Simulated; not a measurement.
# W, r2SCAN: a self-consistent calculation at fixed positions

Program: an electronic-structure code (development build), plane waves with its own PAW datasets. The cell is a known structure type with other elements put in, at an estimated volume. It was generated, and needn't be a real material.

## Input

Lengths are in Å, energies in eV and positions fractional. Keys for the starting density, mixing and convergence are left out.

```yaml
crystal:
  lattice:
    - [-3.533153, 3.533153, 3.533153]
    - [3.533153, -3.533153, 3.533153]
    - [3.533153, 3.533153, -3.533153]
  atoms:
    - { symbol: W, position: [0.0, 0.0, 0.0] }
kpoints:
  mp_grid: { grid: [4, 4, 4], shift: [0.5, 0.5, 0.5] }
magnetization:
  spin_polarized: false
scf:
  occupations: { method: fermi_dirac, width: 0.0681 }
  lower_state_search: "off"
hamiltonian:
  pseudopotentials: { kind: paw }
  xc: r2scan
basis:
  ecutwfc: 500
```

## Result

- Free energy: -10385.2888 eV per cell, -10385.2888 eV per atom (its zero depends on the PAW datasets)
- Energy extrapolated to zero smearing: -10385.0688 eV per cell
- Valence electrons: 14
- k-points at the start of the run: 6
- Spin: not polarised

Electrons near each atom are the smooth valence density's integral over a sphere (radii in Å: W 1.40). The spheres may overlap, only waves up to 11 Å⁻¹ are summed, and the values aren't ionic charges.

| Atom | Electrons |
|---|---|
| W 1 | 11.75 |

Long-wave Fourier components of the smooth valence density, as its integral over the cell times exp(-iG·r), in electrons:

| h k l | d, Å | Re | Im |
|---|---|---|---|
| 1 0 -1 | 4.997 | 10.7 | 0.00 |
| 1 -1 0 | 4.997 | 10.7 | 0.00 |
| 0 0 1 | 4.997 | 10.7 | 0.00 |
| 0 1 0 | 4.997 | 10.7 | 0.00 |
| 0 1 -1 | 4.997 | 10.7 | 0.00 |
| 1 0 0 | 4.997 | 10.7 | 0.00 |
| 1 -1 -1 | 3.533 | 8.50 | 0.00 |
| 1 1 -1 | 3.533 | 8.50 | 0.00 |
| 1 -1 1 | 3.533 | 8.50 | 0.00 |
| 1 1 -2 | 2.885 | 6.97 | 0.00 |
| 2 0 -1 | 2.885 | 6.97 | 0.00 |
| 2 -1 -1 | 2.885 | 6.97 | 0.00 |
| 0 1 1 | 2.885 | 6.97 | 0.00 |
| 0 1 -2 | 2.885 | 6.97 | 0.00 |

A later search on this cell and these settings reached a state 591 meV per atom lower, so the state above isn't the ground state.
